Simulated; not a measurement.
# Y3Mg3Tl3, r2SCAN with spin-orbit coupling: a self-consistent calculation at fixed positions

Program: an electronic-structure code (development build), plane waves with its own PAW datasets. The cell is a known structure type with other elements put in, then strained and with its atoms displaced. It was generated, and needn't be a real material.

## Input

Lengths are in Å, energies in eV and positions fractional. Keys for the starting density, mixing and convergence are left out.

```yaml
crystal:
  lattice:
    - [7.965106, -0.000947, -0.002689]
    - [-3.983373, 6.906316, 0.003378]
    - [-0.001467, 0.001281, 4.345507]
  atoms:
    - { symbol: "Y", position: [0.570709, 0.988247, 0.996686] }
    - { symbol: "Y", position: [0.41285, 0.403006, 0.992649] }
    - { symbol: "Y", position: [0.978058, 0.571066, 0.988279] }
    - { symbol: Mg, position: [0.231878, 0.971411, 0.524687] }
    - { symbol: Mg, position: [0.757653, 0.738517, 0.469317] }
    - { symbol: Mg, position: [0.979286, 0.237658, 0.445638] }
    - { symbol: Tl, position: [0.370249, 0.68812, 0.499816] }
    - { symbol: Tl, position: [0.63368, 0.331294, 0.468663] }
    - { symbol: Tl, position: [0.022458, 0.99443, 0.016826] }
kpoints:
  mp_grid: { grid: [3, 3, 4], shift: [0.0, 0.0, 0.0] }
magnetization:
  noncollinear: true
  spin_orbit: true
scf:
  occupations: { method: gaussian, width: 0.0236 }
hamiltonian:
  pseudopotentials: { kind: paw_fr }
  xc: r2scan
basis:
  ecutwfc: 500
```

## Result

- Free energy: -51624.5245 eV per cell, -5736.0583 eV per atom (its zero depends on the PAW datasets)
- Energy extrapolated to zero smearing: -51624.5233 eV per cell
- Valence electrons: 102
- k-points at the start of the run: 19
- Spin: spinor wavefunctions, with every site's spin moment under 0.01 μB

Electrons near each atom are the smooth valence density's integral over a sphere (radii in Å: Y 1.40, Mg 1.40, Tl 1.40). The spheres may overlap, only waves up to 11 Å⁻¹ are summed, and the values aren't ionic charges.

| Atom | Electrons |
|---|---|
| Y 1 | 8.75 |
| Y 2 | 8.77 |
| Y 3 | 8.72 |
| Mg 4 | 8.94 |
| Mg 5 | 8.91 |
| Mg 6 | 8.82 |
| Tl 7 | 11.51 |
| Tl 8 | 11.56 |
| Tl 9 | 11.54 |

Long-wave Fourier components of the smooth valence density, as the integral over the cell of the density times exp(-iG·r), in electrons:

| h k l | d, Å | Re | Im |
|---|---|---|---|
| 0 1 0 | 6.906 | 3.82 | 2.04 |
| 1 -1 0 | 6.901 | 4.30 | -4.62 |
| 1 0 0 | 6.899 | -0.72 | 0.25 |
| 0 0 1 | 4.346 | -11.4 | -4.90 |
| 1 -2 0 | 3.986 | 7.77 | -1.31 |
| 1 1 0 | 3.986 | 12.0 | -6.97 |
| 2 -1 0 | 3.983 | 10.1 | -0.26 |
| 0 1 1 | 3.679 | 0.74 | -1.93 |
| 1 -1 -1 | 3.679 | 1.28 | 1.16 |
| 1 0 -1 | 3.677 | 2.13 | 0.36 |
| 0 1 -1 | 3.677 | 6.28 | -2.89 |
| 1 0 1 | 3.676 | 10.4 | -4.01 |
| 1 -1 1 | 3.676 | 5.47 | -2.77 |
| 0 2 0 | 3.453 | 1.91 | 4.07 |

A later search on this cell and these settings reached a state 2.2 meV per atom lower, so the state above isn't the ground state.
